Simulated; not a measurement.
# Ta5As4, PBE: a self-consistent calculation at fixed positions

Program: an electronic-structure code (development build), plane waves with its own PAW datasets. The cell is disordered. It was generated, and needn't be a real material.

## Input

Lengths are in Å, energies in eV and positions fractional. Keys for the starting density, mixing and convergence are left out.

```yaml
crystal:
  lattice:
    - [6.010134, -0.201387, 0.089134]
    - [-0.46613, 5.97631, -1.054182]
    - [0.403393, 0.904943, 4.58036]
  atoms:
    - { symbol: Ta, position: [0.492227, 0.610592, 0.45386] }
    - { symbol: As, position: [0.563363, 0.972704, 0.12767] }
    - { symbol: As, position: [0.279499, 0.693571, 0.951263] }
    - { symbol: As, position: [0.056428, 0.516805, 0.589064] }
    - { symbol: As, position: [0.985613, 0.079088, 0.723974] }
    - { symbol: Ta, position: [0.940995, 0.836055, 0.266697] }
    - { symbol: Ta, position: [0.190325, 0.280168, 0.151606] }
    - { symbol: Ta, position: [0.428757, 0.107357, 0.641536] }
    - { symbol: Ta, position: [0.746679, 0.38127, 0.008151] }
kpoints:
  mp_grid: { grid: [3, 3, 4], shift: [0.5, 0.0, 0.0] }
magnetization:
  spin_polarized: false
scf:
  occupations: { method: fermi_dirac }
  lower_state_search: "off"
hamiltonian:
  pseudopotentials: { kind: paw }
  xc: pbe
basis:
  ecutwfc: 420
```

## Result

- Free energy: -69082.8836 eV per cell, -7675.8760 eV per atom (its zero depends on the PAW datasets)
- Energy extrapolated to zero smearing: -69082.7664 eV per cell
- Valence electrons: 125
- k-points at the start of the run: 19
- Spin: not polarised

Electrons near each atom are the smooth valence density's integral over a sphere (radii in Å: Ta 1.40, As 1.40). The spheres may overlap, only waves up to 11 Å⁻¹ are summed, and the values aren't ionic charges.

| Atom | Electrons |
|---|---|
| Ta 1 | 11.21 |
| As 2 | 14.53 |
| As 3 | 14.48 |
| As 4 | 14.44 |
| As 5 | 14.31 |
| Ta 6 | 11.21 |
| Ta 7 | 11.25 |
| Ta 8 | 11.16 |
| Ta 9 | 11.09 |

Long-wave Fourier components of the smooth valence density, as its integral over the cell times exp(-iG·r), in electrons:

| h k l | d, Å | Re | Im |
|---|---|---|---|
| 0 1 0 | 6.046 | 2.70 | 1.31 |
| 1 0 0 | 5.949 | 4.34 | -11.8 |
| 0 0 1 | 4.664 | 6.80 | 0.55 |
| 1 -1 0 | 4.504 | -10.6 | 12.9 |
| 1 1 0 | 4.018 | -2.21 | 2.64 |
| 1 0 1 | 3.855 | 0.65 | 12.1 |
| 0 1 1 | 3.738 | 15.2 | -2.55 |
| 0 1 -1 | 3.650 | -1.64 | 0.01 |
| 1 0 -1 | 3.510 | -14.2 | -8.95 |
| 1 -1 1 | 3.332 | -12.5 | -4.86 |
| 1 1 1 | 3.174 | 14.6 | 8.81 |
| 1 -1 -1 | 3.155 | -12.4 | 9.81 |
| 0 2 0 | 3.023 | 11.0 | -11.7 |
| 2 0 0 | 2.974 | 19.2 | -2.75 |

This state isn't known to be the ground state.
